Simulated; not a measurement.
# In2Pd, r2SCAN: a self-consistent calculation at fixed positions

Program: an electronic-structure code (development build), plane waves with its own PAW datasets. The cell is a known structure type with other elements put in, at an estimated volume. It was generated, and needn't be a real material.

## Input

Lengths are in Å, energies in eV and positions fractional. Keys for the starting density, mixing and convergence are left out.

```yaml
crystal:
  lattice:
    - [0.0, 3.348679, 0.0]
    - [3.348679, 0.0, 0.0]
    - [1.674339, 1.674339, -6.014386]
  atoms:
    - { symbol: In, position: [0.34, 0.34, 0.32] }
    - { symbol: In, position: [0.66, 0.66, 0.68] }
    - { symbol: Pd, position: [0.0, 0.0, 0.0] }
kpoints:
  mp_grid: { grid: [6, 6, 3], shift: [0.0, 0.0, 0.0] }
magnetization:
  spin_polarized: false
scf:
  occupations: { method: fermi_dirac }
  lower_state_search: "off"
hamiltonian:
  pseudopotentials: { kind: paw }
  xc: r2scan
basis:
  ecutwfc: 500
```

## Result

- Free energy: -18209.9237 eV per cell, -6069.9746 eV per atom (its zero depends on the PAW datasets)
- Energy extrapolated to zero smearing: -18209.8980 eV per cell
- Valence electrons: 44
- k-points at the start of the run: 34
- Spin: not polarised

Electrons near each atom are the smooth valence density's integral over a sphere (radii in Å: In 1.40, Pd 1.40). The spheres may overlap, only waves up to 11 Å⁻¹ are summed, and the values aren't ionic charges.

| Atom | Electrons |
|---|---|
| In 1 | 11.38 |
| In 2 | 11.38 |
| Pd 3 | 17.11 |

Long-wave Fourier components of the smooth valence density, as its integral over the cell times exp(-iG·r), in electrons:

| h k l | d, Å | Re | Im |
|---|---|---|---|
| 0 0 1 | 6.014 | 6.63 | 0.00 |
| 0 1 0 | 3.226 | 3.76 | 0.00 |
| 0 1 1 | 3.226 | 3.76 | 0.00 |
| 1 0 0 | 3.226 | 3.76 | 0.00 |
| 1 0 1 | 3.226 | 3.76 | 0.00 |
| 0 0 2 | 3.007 | 2.13 | 0.00 |
| 0 1 2 | 2.570 | 23.0 | 0.00 |
| 0 1 -1 | 2.570 | 23.0 | 0.00 |
| 1 0 2 | 2.570 | 23.0 | 0.00 |
| 1 0 -1 | 2.570 | 23.0 | 0.00 |
| 1 1 1 | 2.368 | 21.1 | 0.00 |
| 1 -1 0 | 2.368 | 21.1 | 0.00 |
| 1 1 2 | 2.203 | 3.88 | 0.00 |
| 1 -1 1 | 2.203 | 3.89 | 0.00 |

This state isn't known to be the ground state.
